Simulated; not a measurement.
# HfF3Ir, r2SCAN: a self-consistent calculation at fixed positions

Program: an electronic-structure code (development build), plane waves with its own PAW datasets. The cell is a known structure type with other elements put in, at an estimated volume. It was generated, and needn't be a real material.

## Input

Lengths are in Å, energies in eV and positions fractional. Keys for the starting density, mixing and convergence are left out.

```yaml
crystal:
  lattice:
    - [3.814856, 0.0, 0.0]
    - [0.0, 3.814856, 0.0]
    - [0.0, 0.0, 3.814856]
  atoms:
    - { symbol: Hf, position: [0.0, 0.0, 0.0] }
    - { symbol: F, position: [0.0, 0.5, 0.5] }
    - { symbol: F, position: [0.5, 0.0, 0.5] }
    - { symbol: F, position: [0.5, 0.5, 0.0] }
    - { symbol: Ir, position: [0.5, 0.5, 0.5] }
kpoints:
  mp_grid: { grid: [5, 5, 5], shift: [0.5, 0.5, 0.5] }
magnetization:
  spin_polarized: false
scf:
  occupations: { method: gaussian, width: 0.0924 }
  lower_state_search: "off"
hamiltonian:
  pseudopotentials: { kind: paw }
  xc: r2scan
basis:
  ecutwfc: 500
```

## Result

- Free energy: -30099.8721 eV per cell, -6019.9744 eV per atom (its zero depends on the PAW datasets)
- Energy extrapolated to zero smearing: -30099.8631 eV per cell
- Valence electrons: 64
- k-points at the start of the run: 10
- Spin: not polarised

Electrons near each atom are the smooth valence density's integral over a sphere (radii in Å: Hf 1.40, F 0.96, Ir 1.40). The spheres may overlap, only waves up to 11 Å⁻¹ are summed, and the values aren't ionic charges.

| Atom | Electrons |
|---|---|
| Hf 1 | 23.81 |
| F 2 | 6.94 |
| F 3 | 6.94 |
| F 4 | 6.94 |
| Ir 5 | 17.37 |

Long-wave Fourier components of the smooth valence density, as its integral over the cell times exp(-iG·r), in electrons:

| h k l | d, Å | Re | Im |
|---|---|---|---|
| 0 0 1 | 3.815 | 1.85 | 0.00 |
| 0 1 0 | 3.815 | 1.85 | 0.00 |
| 1 0 0 | 3.815 | 1.85 | 0.00 |
| 0 1 1 | 2.697 | 20.0 | 0.00 |
| 0 1 -1 | 2.697 | 20.0 | 0.00 |
| 1 0 1 | 2.697 | 20.0 | 0.00 |
| 1 0 -1 | 2.697 | 20.0 | 0.00 |
| 1 1 0 | 2.697 | 20.0 | 0.00 |
| 1 -1 0 | 2.697 | 20.0 | 0.00 |
| 1 1 1 | 2.203 | 19.7 | 0.00 |
| 1 1 -1 | 2.203 | 19.7 | 0.00 |
| 1 -1 1 | 2.203 | 19.7 | 0.00 |
| 1 -1 -1 | 2.203 | 19.7 | 0.00 |
| 0 0 2 | 1.907 | 28.3 | 0.00 |

This state isn't known to be the ground state.
